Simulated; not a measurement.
# Sc4Ru4, PBE: a self-consistent calculation at fixed positions

Program: an electronic-structure code (development build), plane waves with its own PAW datasets. The cell is a crystal's, with a point defect. It was generated, and needn't be a real material.

## Input

Lengths are in Å, energies in eV and positions fractional. Keys for the starting density, mixing and convergence are left out.

```yaml
crystal:
  lattice:
    - [6.51312, 3.258487, -0.007079]
    - [0.010077, 6.49682, 0.005111]
    - [-0.004817, 0.002555, 3.245951]
  atoms:
    - { symbol: Sc, position: [0.256613, 0.119049, 0.500696] }
    - { symbol: Ru, position: [0.246761, 0.616769, 0.486832] }
    - { symbol: Sc, position: [0.750252, 0.393079, 0.493422] }
    - { symbol: Sc, position: [0.743025, 0.876278, 0.492221] }
    - { symbol: Ru, position: [0.000801, 0.004937, 0.017184] }
    - { symbol: Ru, position: [0.994043, 0.503681, 0.988942] }
    - { symbol: Sc, position: [0.509135, 0.239319, 0.986621] }
    - { symbol: Ru, position: [0.494324, 0.748301, 0.010633] }
kpoints:
  mp_grid: { grid: [3, 3, 6], shift: [0.0, 0.0, 0.5] }
magnetization:
  spin_polarized: false
scf:
  occupations: { method: fermi_dirac }
  lower_state_search: "off"
hamiltonian:
  pseudopotentials: { kind: paw }
  xc: pbe
basis:
  ecutwfc: 420
```

## Result

- Free energy: -32058.8576 eV per cell, -4007.3572 eV per atom (its zero depends on the PAW datasets)
- Energy extrapolated to zero smearing: -32058.7160 eV per cell
- Valence electrons: 108
- k-points at the start of the run: 27
- Spin: not polarised

Electrons near each atom are the smooth valence density's integral over a sphere (radii in Å: Sc 1.40, Ru 1.40). The spheres may overlap, only waves up to 11 Å⁻¹ are summed, and the values aren't ionic charges.

| Atom | Electrons |
|---|---|
| Sc 1 | 9.80 |
| Ru 2 | 14.92 |
| Sc 3 | 9.84 |
| Sc 4 | 9.84 |
| Ru 5 | 14.99 |
| Ru 6 | 15.06 |
| Sc 7 | 9.86 |
| Ru 8 | 15.10 |

Long-wave Fourier components of the smooth valence density, as its integral over the cell times exp(-iG·r), in electrons:

| h k l | d, Å | Re | Im |
|---|---|---|---|
| 1 0 0 | 6.508 | 4.22 | -4.16 |
| 1 1 0 | 5.820 | 1.99 | -2.33 |
| 0 1 0 | 5.806 | -3.69 | 8.25 |
| 2 1 0 | 3.613 | 3.44 | 0.03 |
| 1 -1 0 | 3.603 | -3.66 | 5.93 |
| 2 0 0 | 3.254 | 7.20 | 0.31 |
| 1 2 0 | 3.248 | 7.44 | 0.07 |
| 0 0 1 | 3.246 | 7.04 | -1.98 |
| 2 2 0 | 2.910 | 0.90 | 1.95 |
| 1 0 -1 | 2.908 | 3.79 | 3.78 |
| 0 2 0 | 2.903 | 6.19 | -5.24 |
| 1 0 1 | 2.901 | 3.27 | 3.29 |
| 0 1 1 | 2.837 | 4.69 | -0.43 |
| 1 1 1 | 2.835 | -1.21 | -7.69 |

This state isn't known to be the ground state.
